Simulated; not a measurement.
# SeO, r2SCAN: a self-consistent calculation at fixed positions

Program: an electronic-structure code (development build), plane waves with its own PAW datasets. The system is an isolated atom, molecule or cluster in a periodic box.

## Input

Lengths are in Å, energies in eV and positions fractional. Keys for the starting density, mixing and convergence are left out.

```yaml
crystal:
  lattice:
    - [10.741511, 0.0, 0.0]
    - [0.0, 11.61258, 0.0]
    - [0.0, 0.0, 11.769738]
  atoms:
    - { symbol: Se, position: [0.521737828, 0.447773059, 0.558243646], spin: 2.0 }
    - { symbol: O, position: [0.478262172, 0.552226941, 0.441756354], spin: 0.0 }
kpoints:
  mp_grid: { grid: [1, 1, 1], shift: [0.0, 0.0, 0.0] }
magnetization:
  spin_polarized: true
scf:
  occupations: { method: fermi_dirac, width: 0.0186 }
hamiltonian:
  pseudopotentials: { kind: paw }
  xc: r2scan
basis:
  ecutwfc: 500
```

## Result

- Free energy: -6042.7530 eV per cell, -3021.3765 eV per atom (its zero depends on the PAW datasets)
- Energy extrapolated to zero smearing: -6042.7530 eV per cell
- Valence electrons: 22
- k-points at the start of the run: 1
- Spin: collinear
- Total spin moment of the cell: about 2.0 μB

Electrons near each atom are the smooth valence density's integral over a sphere (radii in Å: Se 1.40, O 0.95). The spheres may overlap, only waves up to 11 Å⁻¹ are summed, and the values aren't ionic charges. The spin moments are the program's own, from other spheres that don't overlap.

| Atom | Electrons | Spin moment, μB |
|---|---|---|
| Se 1 | 14.78 | 0.31 |
| O 2 | 5.34 | 0.77 |

Long-wave Fourier components of the smooth valence density, as its integral over the cell times exp(-iG·r), in electrons:

| h k l | d, Å | Re | Im |
|---|---|---|---|
| 0 0 1 | 11.770 | -20.0 | 3.28 |
| 0 1 0 | 11.613 | -20.2 | -2.95 |
| 1 0 0 | 10.742 | -21.0 | 1.24 |
| 0 1 1 | 8.266 | 20.7 | -0.34 |
| 0 1 -1 | 8.266 | 16.0 | 5.71 |
| 1 0 1 | 7.934 | 18.1 | -4.26 |
| 1 0 -1 | 7.934 | 20.1 | 2.01 |
| 1 1 0 | 7.885 | 20.3 | 1.68 |
| 1 -1 0 | 7.885 | 18.5 | -3.96 |
| 1 1 1 | 6.551 | -19.8 | 1.48 |
| 1 1 -1 | 6.551 | -17.1 | -4.54 |
| 1 -1 1 | 6.551 | -13.6 | 6.36 |
| 1 -1 -1 | 6.551 | -20.0 | 0.84 |
| 0 0 2 | 5.885 | 14.7 | -5.62 |

This state isn't known to be the ground state.
